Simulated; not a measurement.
# Ag6Sn2, r2SCAN: a self-consistent calculation at fixed positions

Program: an electronic-structure code (development build), plane waves with its own PAW datasets. The cell is strained, with displaced atoms. It was generated, and needn't be a real material.

## Input

Lengths are in Å, energies in eV and positions fractional. Keys for the starting density, mixing and convergence are left out.

```yaml
crystal:
  lattice:
    - [5.924369, -0.00073, 0.061376]
    - [-0.000585, 4.747168, 0.012678]
    - [0.053316, 0.01375, 5.186402]
  atoms:
    - { symbol: Ag, position: [0.009593, 0.252859, 0.667629] }
    - { symbol: Ag, position: [0.505907, 0.250635, 0.65593] }
    - { symbol: Ag, position: [0.490484, 0.738936, 0.360812] }
    - { symbol: Ag, position: [0.011569, 0.734342, 0.340333] }
    - { symbol: Ag, position: [0.241819, 0.761241, 0.853237] }
    - { symbol: Ag, position: [0.741603, 0.283401, 0.177545] }
    - { symbol: Sn, position: [0.230095, 0.257857, 0.166797] }
    - { symbol: Sn, position: [0.737143, 0.72766, 0.82081] }
kpoints:
  mp_grid: { grid: [3, 4, 4], shift: [0.5, 0.0, 0.5] }
magnetization:
  spin_polarized: false
scf:
  occupations: { method: fermi_dirac }
  lower_state_search: "off"
hamiltonian:
  pseudopotentials: { kind: paw }
  xc: r2scan
basis:
  ecutwfc: 500
```

## Result

- Free energy: -57700.3976 eV per cell, -7212.5497 eV per atom (its zero depends on the PAW datasets)
- Energy extrapolated to zero smearing: -57700.3588 eV per cell
- Valence electrons: 142
- k-points at the start of the run: 24
- Spin: not polarised

Electrons near each atom are the smooth valence density's integral over a sphere (radii in Å: Ag 1.40, Sn 1.40). The spheres may overlap, only waves up to 11 Å⁻¹ are summed, and the values aren't ionic charges.

| Atom | Electrons |
|---|---|
| Ag 1 | 18.14 |
| Ag 2 | 18.15 |
| Ag 3 | 18.15 |
| Ag 4 | 18.16 |
| Ag 5 | 18.15 |
| Ag 6 | 18.13 |
| Sn 7 | 12.32 |
| Sn 8 | 12.30 |

Long-wave Fourier components of the smooth valence density, as the integral over the cell of the density times exp(-iG·r), in electrons:

| h k l | d, Å | Re | Im |
|---|---|---|---|
| 1 0 0 | 5.923 | 0.46 | -2.58 |
| 0 0 1 | 5.186 | -8.90 | 0.21 |
| 0 1 0 | 4.747 | -7.30 | 0.11 |
| 1 0 1 | 3.942 | 9.23 | -2.85 |
| 1 0 -1 | 3.862 | -3.50 | -0.77 |
| 1 -1 0 | 3.705 | -11.4 | -4.20 |
| 1 1 0 | 3.704 | 10.7 | -5.20 |
| 0 1 1 | 3.511 | 6.63 | 4.32 |
| 0 1 -1 | 3.492 | -6.50 | -4.25 |
| 1 1 1 | 3.038 | 5.99 | -4.38 |
| 1 -1 1 | 3.027 | -5.77 | 0.69 |
| 1 -1 -1 | 3.002 | -3.02 | -5.71 |
| 1 1 -1 | 2.990 | 3.97 | 1.02 |
| 2 0 0 | 2.962 | 9.10 | -8.67 |

This state isn't known to be the ground state.
